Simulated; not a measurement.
# Lu2Sr2Cu2S6, a composed functional: a self-consistent calculation at fixed positions

Program: an electronic-structure code (development build), plane waves with its own PAW datasets. The cell is strained, with displaced atoms. It was generated, and needn't be a real material.

## Input

Lengths are in Å, energies in eV and positions fractional. Keys for the starting density, mixing and convergence are left out.

```yaml
crystal:
  lattice:
    - [3.89038, 0.004126, -0.067292]
    - [1.938358, -6.333441, -0.037699]
    - [0.17241, -0.006273, -10.069489]
  atoms:
    - { symbol: Lu, position: [0.98148, 0.995751, 0.996475] }
    - { symbol: Lu, position: [0.981647, 0.988706, 0.486182] }
    - { symbol: Sr, position: [0.711228, 0.503199, 0.733049] }
    - { symbol: Sr, position: [0.243732, 0.482852, 0.251607] }
    - { symbol: Cu, position: [0.441171, 0.050587, 0.745636] }
    - { symbol: Cu, position: [0.534059, 0.931566, 0.252869] }
    - { symbol: S, position: [0.357839, 0.267164, 0.930459] }
    - { symbol: S, position: [0.604778, 0.73624, 0.450194] }
    - { symbol: S, position: [0.642866, 0.74282, 0.077346] }
    - { symbol: S, position: [0.3623, 0.267642, 0.554473] }
    - { symbol: S, position: [0.088882, 0.841408, 0.757224] }
    - { symbol: S, position: [0.942486, 0.159406, 0.26173] }
kpoints:
  mp_grid: { grid: [5, 3, 2], shift: [0.5, 0.5, 0.5] }
magnetization:
  spin_polarized: false
scf:
  occupations: { method: fermi_dirac, width: 0.0621 }
  lower_state_search: "off"
hamiltonian:
  pseudopotentials: { kind: paw }
  xc:
    exchange: { pbe: { weight: 1.0, kappa: 0.763, mu: 0.1661 } }
    correlation: lda
basis:
  ecutwfc: 420
```

## Result

- Free energy: -55324.7026 eV per cell, -4610.3919 eV per atom (its zero depends on the PAW datasets)
- Energy extrapolated to zero smearing: -55324.7026 eV per cell
- Valence electrons: 144
- k-points at the start of the run: 15
- Spin: not polarised

Electrons near each atom are the smooth valence density's integral over a sphere (radii in Å: Lu 1.40, Sr 1.40, Cu 1.40, S 1.32). The spheres may overlap, only waves up to 11 Å⁻¹ are summed, and the values aren't ionic charges.

| Atom | Electrons |
|---|---|
| Lu 1 | 22.96 |
| Lu 2 | 23.05 |
| Sr 3 | 8.04 |
| Sr 4 | 8.04 |
| Cu 5 | 18.83 |
| Cu 6 | 18.93 |
| S 7 | 5.48 |
| S 8 | 5.55 |
| S 9 | 5.60 |
| S 10 | 5.48 |
| S 11 | 5.59 |
| S 12 | 5.60 |

Long-wave Fourier components of the smooth valence density, as its integral over the cell times exp(-iG·r), in electrons:

| h k l | d, Å | Re | Im |
|---|---|---|---|
| 0 0 1 | 10.065 | -2.56 | -1.65 |
| 0 1 0 | 6.335 | 65.6 | 3.33 |
| 0 1 1 | 5.365 | 11.5 | -1.40 |
| 0 1 -1 | 5.359 | -10.7 | 0.27 |
| 0 0 2 | 5.032 | -2.23 | 3.55 |
| 0 1 2 | 3.943 | 16.7 | 6.08 |
| 0 1 -2 | 3.938 | 14.8 | -4.98 |
| 1 0 0 | 3.720 | 3.24 | 0.72 |
| 1 1 0 | 3.715 | 3.25 | 1.29 |
| 1 0 1 | 3.527 | 6.91 | -2.33 |
| 1 1 1 | 3.524 | 1.28 | 1.48 |
| 1 0 -1 | 3.453 | -3.67 | 1.99 |
| 1 1 -1 | 3.448 | -0.90 | -0.18 |
| 0 0 3 | 3.355 | 2.33 | -3.20 |

This state isn't known to be the ground state.
